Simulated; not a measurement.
# Mn2Sn4, r2SCAN: a self-consistent calculation at fixed positions

Program: an electronic-structure code (development build), plane waves with its own PAW datasets. The cell matches entry 1524517 of the Crystallography Open Database, at 0.987 times its volume per atom.

## Input

Lengths are in Å, energies in eV and positions fractional. Keys for the starting density, mixing and convergence are left out.

```yaml
crystal:
  lattice:
    - [-3.314491, 3.314491, 2.711223]
    - [3.314491, -3.314491, 2.711223]
    - [3.314491, 3.314491, -2.711223]
  atoms:
    - { symbol: Mn, position: [0.25, 0.25, 0.0] }
    - { symbol: Mn, position: [0.75, 0.75, 0.0] }
    - { symbol: Sn, position: [0.6623, 0.1623, 0.8246] }
    - { symbol: Sn, position: [0.1623, 0.3377, 0.5] }
    - { symbol: Sn, position: [0.3377, 0.8377, 0.1754] }
    - { symbol: Sn, position: [0.8377, 0.6623, 0.5] }
kpoints:
  mp_grid: { grid: [4, 4, 4], shift: [0.5, 0.5, 0.5] }
magnetization:
  spin_polarized: false
scf:
  occupations: { method: gaussian, width: 0.0375 }
  lower_state_search: "off"
hamiltonian:
  pseudopotentials: { kind: paw }
  xc: r2scan
basis:
  ecutwfc: 500
```

## Result

- Free energy: -31960.2010 eV per cell, -5326.7002 eV per atom (its zero depends on the PAW datasets)
- Energy extrapolated to zero smearing: -31960.1986 eV per cell
- Valence electrons: 86
- k-points at the start of the run: 11
- Spin: not polarised

Electrons near each atom are the smooth valence density's integral over a sphere (radii in Å: Mn 1.40, Sn 1.40). The spheres may overlap, only waves up to 11 Å⁻¹ are summed, and the values aren't ionic charges.

| Atom | Electrons |
|---|---|
| Mn 1 | 14.49 |
| Mn 2 | 14.49 |
| Sn 3 | 12.26 |
| Sn 4 | 12.26 |
| Sn 5 | 12.26 |
| Sn 6 | 12.26 |

Long-wave Fourier components of the smooth valence density, as its integral over the cell times exp(-iG·r), in electrons:

| h k l | d, Å | Re | Im |
|---|---|---|---|
| 0 0 1 | 4.687 | 13.6 | 0.00 |
| 1 -1 0 | 4.687 | 13.6 | 0.00 |
| 1 -1 1 | 3.314 | 6.19 | 0.00 |
| 1 -1 -1 | 3.314 | 6.19 | 0.00 |
| 1 1 -1 | 2.711 | 10.2 | 0.00 |
| 0 1 1 | 2.601 | 21.7 | 0.00 |
| 0 1 -2 | 2.601 | -21.7 | 0.00 |
| 1 0 1 | 2.601 | -21.7 | 0.00 |
| 1 0 -2 | 2.601 | 21.7 | 0.00 |
| 1 -2 0 | 2.601 | -21.7 | 0.00 |
| 1 -2 1 | 2.601 | 21.7 | 0.00 |
| 2 -1 0 | 2.601 | 21.7 | 0.00 |
| 2 -1 -1 | 2.601 | -21.7 | 0.00 |
| 0 2 -1 | 2.347 | -24.4 | 0.00 |

This state isn't known to be the ground state.
